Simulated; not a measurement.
# Be2K2F8Pb, PBE: a self-consistent calculation at fixed positions

Program: an electronic-structure code (development build), plane waves with its own PAW datasets. The cell is strained, with displaced atoms. It was generated, and needn't be a real material.

## Input

Lengths are in Å, energies in eV and positions fractional. Keys for the starting density, mixing and convergence are left out.

```yaml
crystal:
  lattice:
    - [5.529438, 0.05956, 0.116442]
    - [-2.713138, 4.778066, -0.089425]
    - [-2.601662, 1.527697, 6.76072]
  atoms:
    - { symbol: Be, position: [0.406045, 0.620225, 0.201369] }
    - { symbol: Be, position: [0.598988, 0.420341, 0.768725] }
    - { symbol: K, position: [0.222235, 0.794891, 0.611797] }
    - { symbol: K, position: [0.807799, 0.204761, 0.373003] }
    - { symbol: F, position: [0.328219, 0.672517, 0.979305] }
    - { symbol: F, position: [0.647684, 0.344486, 0.993624] }
    - { symbol: Pb, position: [0.992455, 0.001024, 0.002809] }
    - { symbol: F, position: [0.263932, 0.721589, 0.29818] }
    - { symbol: F, position: [0.284868, 0.265592, 0.287858] }
    - { symbol: F, position: [0.74996, 0.734368, 0.295048] }
    - { symbol: F, position: [0.732403, 0.274441, 0.712145] }
    - { symbol: F, position: [0.275823, 0.299029, 0.703034] }
    - { symbol: F, position: [0.724696, 0.734906, 0.723711] }
kpoints:
  mp_grid: { grid: [4, 4, 3], shift: [0.5, 0.0, 0.5] }
magnetization:
  spin_polarized: false
scf:
  occupations: { method: fermi_dirac }
  lower_state_search: "off"
hamiltonian:
  pseudopotentials: { kind: paw }
  xc: pbe
basis:
  ecutwfc: 420
```

## Result

- Free energy: -21650.2355 eV per cell, -1665.4027 eV per atom (its zero depends on the PAW datasets)
- Energy extrapolated to zero smearing: -21650.2355 eV per cell
- Valence electrons: 92
- k-points at the start of the run: 24
- Spin: not polarised

Electrons near each atom are the smooth valence density's integral over a sphere (radii in Å: Be 1.31, K 1.40, F 0.96, Pb 1.40). The spheres may overlap, only waves up to 11 Å⁻¹ are summed, and the values aren't ionic charges.

| Atom | Electrons |
|---|---|
| Be 1 | 4.84 |
| Be 2 | 6.49 |
| K 3 | 7.86 |
| K 4 | 7.85 |
| F 5 | 6.76 |
| F 6 | 6.76 |
| Pb 7 | 11.65 |
| F 8 | 6.75 |
| F 9 | 6.72 |
| F 10 | 6.73 |
| F 11 | 6.76 |
| F 12 | 6.76 |
| F 13 | 6.79 |

Long-wave Fourier components of the smooth valence density, as its integral over the cell times exp(-iG·r), in electrons:

| h k l | d, Å | Re | Im |
|---|---|---|---|
| 0 0 1 | 6.824 | 4.43 | 0.69 |
| 1 0 0 | 4.739 | 0.48 | -0.23 |
| 0 1 0 | 4.694 | -0.23 | 0.66 |
| 1 -1 -1 | 4.579 | 3.25 | -0.14 |
| 1 -1 0 | 4.378 | 6.69 | 0.82 |
| 0 1 1 | 4.328 | 5.34 | -2.11 |
| 1 0 -1 | 4.322 | 5.52 | 3.92 |
| 1 0 1 | 3.570 | -3.41 | -0.93 |
| 0 1 -1 | 3.528 | -2.21 | 1.95 |
| 0 0 2 | 3.412 | -11.1 | 2.87 |
| 1 -1 -2 | 3.407 | -2.17 | 0.09 |
| 1 -1 1 | 3.169 | 11.8 | -1.32 |
| 0 1 2 | 3.096 | 9.33 | 0.16 |
| 1 0 -2 | 3.079 | 11.4 | -1.92 |

This state isn't known to be the ground state.
